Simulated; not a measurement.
# Lu4Mo2Fe2O12, r2SCAN: a self-consistent calculation at fixed positions

Program: an electronic-structure code (development build), plane waves with its own PAW datasets. The cell is disordered. It was generated, and needn't be a real material.

## Input

Lengths are in Å, energies in eV and positions fractional. Keys for the starting density, mixing and convergence are left out.

```yaml
crystal:
  lattice:
    - [6.770845, -0.255915, 0.085829]
    - [0.537613, 5.978367, 0.024069]
    - [-0.094123, -0.854756, 5.623741]
  atoms:
    - { symbol: Lu, position: [0.966238, 0.518941, 0.527614] }
    - { symbol: Lu, position: [0.394308, 0.772801, 0.690988] }
    - { symbol: Lu, position: [0.237458, 0.691415, 0.176411] }
    - { symbol: Lu, position: [0.065333, 0.134016, 0.800336] }
    - { symbol: Mo, position: [0.812064, 0.942252, 0.438233] }
    - { symbol: Mo, position: [0.341329, 0.17758, 0.171306] }
    - { symbol: Fe, position: [0.7703, 0.326069, 0.079463] }
    - { symbol: Fe, position: [0.617123, 0.31617, 0.452036] }
    - { symbol: O, position: [0.507998, 0.994064, 0.394836] }
    - { symbol: O, position: [0.213631, 0.480288, 0.805893] }
    - { symbol: O, position: [0.621907, 0.664424, 0.388337] }
    - { symbol: O, position: [0.159075, 0.030085, 0.410638] }
    - { symbol: O, position: [0.56424, 0.569238, 0.121538] }
    - { symbol: O, position: [0.946465, 0.56303, 0.98712] }
    - { symbol: O, position: [0.958317, 0.080386, 0.172257] }
    - { symbol: O, position: [0.445678, 0.442504, 0.88772] }
    - { symbol: O, position: [0.811507, 0.850893, 0.827055] }
    - { symbol: O, position: [0.660602, 0.485693, 0.780761] }
    - { symbol: O, position: [0.612818, 0.927068, 0.98496] }
    - { symbol: O, position: [0.362473, 0.349247, 0.617262] }
kpoints:
  mp_grid: { grid: [3, 3, 3], shift: [0.5, 0.0, 0.0] }
magnetization:
  spin_polarized: false
scf:
  occupations: { method: fermi_dirac }
  lower_state_search: "off"
hamiltonian:
  pseudopotentials: { kind: paw }
  xc: r2scan
basis:
  ecutwfc: 500
```

## Result

- Free energy: -84678.4739 eV per cell, -4233.9237 eV per atom (its zero depends on the PAW datasets)
- Energy extrapolated to zero smearing: -84678.2700 eV per cell
- Valence electrons: 232
- k-points at the start of the run: 14
- Spin: not polarised

Electrons near each atom are the smooth valence density's integral over a sphere (radii in Å: Lu 1.40, Mo 1.40, Fe 1.40, O 0.95). The spheres may overlap, only waves up to 11 Å⁻¹ are summed, and the values aren't ionic charges.

| Atom | Electrons |
|---|---|
| Lu 1 | 22.98 |
| Lu 2 | 22.95 |
| Lu 3 | 23.07 |
| Lu 4 | 23.15 |
| Mo 5 | 12.64 |
| Mo 6 | 12.56 |
| Fe 7 | 15.99 |
| Fe 8 | 16.24 |
| O 9 | 5.71 |
| O 10 | 5.79 |
| O 11 | 5.71 |
| O 12 | 5.69 |
| O 13 | 5.70 |
| O 14 | 5.56 |
| O 15 | 5.66 |
| O 16 | 5.74 |
| O 17 | 5.51 |
| O 18 | 5.62 |
| O 19 | 5.51 |
| O 20 | 5.70 |

Long-wave Fourier components of the smooth valence density, as its integral over the cell times exp(-iG·r), in electrons:

| h k l | d, Å | Re | Im |
|---|---|---|---|
| 1 0 0 | 6.767 | 2.19 | -8.23 |
| 0 1 0 | 5.929 | -16.5 | 1.30 |
| 0 0 1 | 5.627 | -9.26 | 4.77 |
| 1 1 0 | 4.581 | 23.4 | -21.0 |
| 0 1 -1 | 4.420 | 3.52 | -5.53 |
| 1 -1 0 | 4.347 | -16.2 | 7.27 |
| 1 0 1 | 4.347 | 9.26 | -1.97 |
| 1 0 -1 | 4.307 | -6.01 | -18.2 |
| 0 1 1 | 3.811 | 1.54 | -7.39 |
| 1 1 -1 | 3.756 | -5.86 | 2.27 |
| 1 -1 1 | 3.647 | -13.3 | 30.9 |
| 2 0 0 | 3.383 | 3.14 | 6.26 |
| 1 1 1 | 3.379 | 41.5 | -14.2 |
| 1 -1 -1 | 3.264 | 30.2 | -9.70 |

This state isn't known to be the ground state.
